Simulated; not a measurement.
# AuSi6, PBE: a self-consistent calculation at fixed positions

Program: an electronic-structure code (development build), plane waves with its own PAW datasets. The cell is a known structure type with other elements put in, then strained and with its atoms displaced. It was generated, and needn't be a real material.

## Input

Lengths are in Å, energies in eV and positions fractional. Keys for the starting density, mixing and convergence are left out.

```yaml
crystal:
  lattice:
    - [4.898926, -0.04188, 0.053255]
    - [-0.04188, 4.760508, 0.001596]
    - [0.053255, 0.001596, 4.889002]
  atoms:
    - { symbol: Au, position: [0.494286, 0.490576, 0.50339] }
    - { symbol: Si, position: [0.283293, 0.986951, 0.995889] }
    - { symbol: Si, position: [0.027378, 0.28418, 0.980093] }
    - { symbol: Si, position: [0.690577, 0.000961, 0.005355] }
    - { symbol: Si, position: [0.996002, 0.668854, 0.00884] }
    - { symbol: Si, position: [0.054692, 0.003931, 0.283983] }
    - { symbol: Si, position: [0.022841, 0.014072, 0.710777] }
kpoints:
  mp_grid: { grid: [4, 4, 4], shift: [0.0, 0.5, 0.5] }
magnetization:
  spin_polarized: false
scf:
  occupations: { method: fermi_dirac }
  lower_state_search: "off"
hamiltonian:
  pseudopotentials: { kind: paw }
  xc: pbe
basis:
  ecutwfc: 420
```

## Result

- Free energy: -16942.8562 eV per cell, -2420.4080 eV per atom (its zero depends on the PAW datasets)
- Energy extrapolated to zero smearing: -16942.7873 eV per cell
- Valence electrons: 43
- k-points at the start of the run: 32
- Spin: not polarised

Electrons near each atom are the smooth valence density's integral over a sphere (radii in Å: Au 1.40, Si 1.40). The spheres may overlap, only waves up to 11 Å⁻¹ are summed, and the values aren't ionic charges.

| Atom | Electrons |
|---|---|
| Au 1 | 17.66 |
| Si 2 | 5.63 |
| Si 3 | 5.55 |
| Si 4 | 4.44 |
| Si 5 | 4.80 |
| Si 6 | 4.99 |
| Si 7 | 5.04 |

Long-wave Fourier components of the smooth valence density, as its integral over the cell times exp(-iG·r), in electrons:

| h k l | d, Å | Re | Im |
|---|---|---|---|
| 1 0 0 | 4.897 | -7.28 | -2.33 |
| 0 0 1 | 4.888 | -6.78 | 0.48 |
| 0 1 0 | 4.760 | -7.50 | -1.32 |
| 1 0 1 | 3.498 | 14.8 | 0.16 |
| 1 -1 0 | 3.443 | 14.5 | -0.80 |
| 1 0 -1 | 3.423 | 15.0 | 0.31 |
| 0 1 1 | 3.412 | 14.9 | 0.43 |
| 0 1 -1 | 3.409 | 14.1 | 1.04 |
| 1 1 0 | 3.384 | 13.9 | -0.01 |
| 1 -1 1 | 2.835 | -12.8 | 0.66 |
| 1 1 1 | 2.803 | -12.3 | -0.94 |
| 1 -1 -1 | 2.796 | -11.8 | 0.02 |
| 1 1 -1 | 2.762 | -12.2 | -1.44 |
| 2 0 0 | 2.449 | 10.7 | -0.25 |

This state isn't known to be the ground state.
